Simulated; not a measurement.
# Co8Ba2S6, r2SCAN: a self-consistent calculation at fixed positions

Program: an electronic-structure code (development build), plane waves with its own PAW datasets. The cell is a known structure type with other elements put in, then strained and with its atoms displaced. It was generated, and needn't be a real material.

## Input

Lengths are in Å, energies in eV and positions fractional. Keys for the starting density, mixing and convergence are left out.

```yaml
crystal:
  lattice:
    - [3.976501, 0.001036, -0.000915]
    - [1.986481, -6.787563, -0.002177]
    - [0.002339, -0.002573, -10.162918]
  atoms:
    - { symbol: Co, position: [0.201508, 0.784283, 0.468663] }
    - { symbol: Co, position: [0.817662, 0.202863, 0.955098] }
    - { symbol: Co, position: [0.868667, 0.189687, 0.546508] }
    - { symbol: Co, position: [0.196922, 0.766648, 0.023691] }
    - { symbol: Ba, position: [0.203274, 0.489211, 0.75889] }
    - { symbol: Ba, position: [0.712028, 0.536541, 0.281923] }
    - { symbol: S, position: [0.081547, 0.824027, 0.24819] }
    - { symbol: S, position: [0.922981, 0.102499, 0.733292] }
    - { symbol: S, position: [0.643666, 0.689753, 0.555982] }
    - { symbol: S, position: [0.299715, 0.289069, 0.070601] }
    - { symbol: S, position: [0.36968, 0.244232, 0.449578] }
    - { symbol: S, position: [0.608393, 0.704063, 0.93306] }
    - { symbol: Co, position: [0.465108, 0.949609, 0.62045] }
    - { symbol: Co, position: [0.516425, 0.966133, 0.132991] }
    - { symbol: Co, position: [0.502179, 0.970638, 0.378552] }
    - { symbol: Co, position: [0.503809, 0.971063, 0.871129] }
kpoints:
  mp_grid: { grid: [5, 3, 2], shift: [0.5, 0.0, 0.0] }
magnetization:
  spin_polarized: false
scf:
  occupations: { method: cold, width: 0.0957 }
  lower_state_search: "off"
hamiltonian:
  pseudopotentials: { kind: paw }
  xc: r2scan
total_charge: -1
basis:
  ecutwfc: 500
```

## Result

- Free energy: -58405.1691 eV per cell, -3650.3231 eV per atom (its zero depends on the PAW datasets)
- Energy extrapolated to zero smearing: -58405.1672 eV per cell
- Valence electrons: 193
- k-points at the start of the run: 16
- Spin: not polarised

Electrons near each atom are the smooth valence density's integral over a sphere (radii in Å: Co 1.39, Ba 1.40, S 1.32). The spheres may overlap, only waves up to 11 Å⁻¹ are summed, and the values aren't ionic charges.

| Atom | Electrons |
|---|---|
| Co 1 | 17.43 |
| Co 2 | 16.59 |
| Co 3 | 17.23 |
| Co 4 | 17.34 |
| Ba 5 | 7.43 |
| Ba 6 | 7.52 |
| S 7 | 5.62 |
| S 8 | 5.72 |
| S 9 | 6.30 |
| S 10 | 5.40 |
| S 11 | 5.79 |
| S 12 | 6.42 |
| Co 13 | 17.35 |
| Co 14 | 16.68 |
| Co 15 | 17.20 |
| Co 16 | 17.09 |

Long-wave Fourier components of the smooth valence density, as its integral over the cell times exp(-iG·r), in electrons:

| h k l | d, Å | Re | Im |
|---|---|---|---|
| 0 0 1 | 10.163 | -3.49 | 3.49 |
| 0 1 0 | 6.788 | 64.1 | 17.8 |
| 0 1 1 | 5.646 | 10.7 | 0.88 |
| 0 1 -1 | 5.643 | -18.8 | -3.19 |
| 0 0 2 | 5.082 | 44.9 | 3.04 |
| 0 1 2 | 4.069 | 13.6 | -0.11 |
| 0 1 -2 | 4.067 | 15.4 | 3.31 |
| 1 0 0 | 3.817 | -33.7 | -5.68 |
| 1 1 0 | 3.816 | -3.06 | -16.9 |
| 1 0 1 | 3.573 | -7.72 | 8.17 |
| 1 1 1 | 3.573 | 4.07 | 14.0 |
| 1 0 -1 | 3.573 | 5.32 | -1.92 |
| 1 1 -1 | 3.571 | -3.46 | 5.61 |
| 0 2 0 | 3.394 | -2.05 | 10.4 |

This state isn't known to be the ground state.
